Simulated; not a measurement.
# Rb2F8Au2, a composed functional: a self-consistent calculation at fixed positions

Program: an electronic-structure code (development build), plane waves with its own PAW datasets. The cell is strained, with displaced atoms. It was generated, and needn't be a real material.

## Input

Lengths are in Å, energies in eV and positions fractional. Keys for the starting density, mixing and convergence are left out.

```yaml
crystal:
  lattice:
    - [-0.176066, 5.91204, 0.00466]
    - [6.060833, -0.176066, 0.118697]
    - [2.828584, 2.86352, -5.705567]
  atoms:
    - { symbol: Rb, position: [0.250938, 0.263124, 0.486673] }
    - { symbol: Rb, position: [0.742151, 0.742078, 0.519146] }
    - { symbol: F, position: [0.768905, 0.286566, 0.749813] }
    - { symbol: F, position: [0.275554, 0.484816, 0.761486] }
    - { symbol: F, position: [0.383082, 0.901543, 0.811552] }
    - { symbol: F, position: [0.972883, 0.777145, 0.797317] }
    - { symbol: F, position: [0.705986, 0.550755, 0.24197] }
    - { symbol: F, position: [0.203802, 0.746079, 0.236367] }
    - { symbol: F, position: [0.068977, 0.22669, 0.204049] }
    - { symbol: F, position: [0.543335, 0.020337, 0.238202] }
    - { symbol: Au, position: [0.478982, 0.99955, 0.040134] }
    - { symbol: Au, position: [0.023719, 0.506678, 0.972417] }
kpoints:
  mp_grid: { grid: [4, 4, 3], shift: [0.0, 0.5, 0.0] }
magnetization:
  spin_polarized: false
scf:
  occupations: { method: fermi_dirac, width: 0.0372 }
  lower_state_search: "off"
hamiltonian:
  pseudopotentials: { kind: paw }
  xc:
    exchange: { pbe: { weight: 1.0, kappa: 1.092, mu: 0.2483 } }
    correlation: { pbe: { weight: 1.0, beta: 0.0499 } }
basis:
  ecutwfc: 420
```

## Result

- Free energy: -39521.7047 eV per cell, -3293.4754 eV per atom (its zero depends on the PAW datasets)
- Energy extrapolated to zero smearing: -39521.7047 eV per cell
- Valence electrons: 112
- k-points at the start of the run: 24
- Spin: not polarised

Electrons near each atom are the smooth valence density's integral over a sphere (radii in Å: Rb 1.40, F 0.96, Au 1.40). The spheres may overlap, only waves up to 11 Å⁻¹ are summed, and the values aren't ionic charges.

| Atom | Electrons |
|---|---|
| Rb 1 | 7.50 |
| Rb 2 | 7.52 |
| F 3 | 6.67 |
| F 4 | 6.95 |
| F 5 | 6.67 |
| F 6 | 6.84 |
| F 7 | 6.66 |
| F 8 | 6.80 |
| F 9 | 6.71 |
| F 10 | 7.06 |
| Au 11 | 19.12 |
| Au 12 | 18.99 |

Long-wave Fourier components of the smooth valence density, as its integral over the cell times exp(-iG·r), in electrons:

| h k l | d, Å | Re | Im |
|---|---|---|---|
| 0 0 1 | 5.764 | 25.9 | -1.43 |
| 0 1 0 | 5.446 | -1.40 | 5.23 |
| 0 1 1 | 5.272 | 0.32 | -6.68 |
| 1 0 0 | 5.262 | 0.65 | -8.47 |
| 1 0 1 | 5.248 | 2.50 | 1.36 |
| 1 -1 0 | 4.355 | -31.0 | -1.88 |
| 1 1 1 | 4.106 | -29.5 | 6.73 |
| 1 -1 1 | 3.519 | -37.0 | -2.85 |
| 1 -1 -1 | 3.432 | -35.2 | 0.86 |
| 1 1 0 | 3.391 | -31.7 | -2.92 |
| 0 1 -1 | 3.303 | 4.50 | 10.1 |
| 1 1 2 | 3.300 | -39.6 | 4.85 |
| 1 0 -1 | 3.225 | 0.74 | -12.3 |
| 1 0 2 | 3.216 | 3.28 | 6.89 |

This state isn't known to be the ground state.
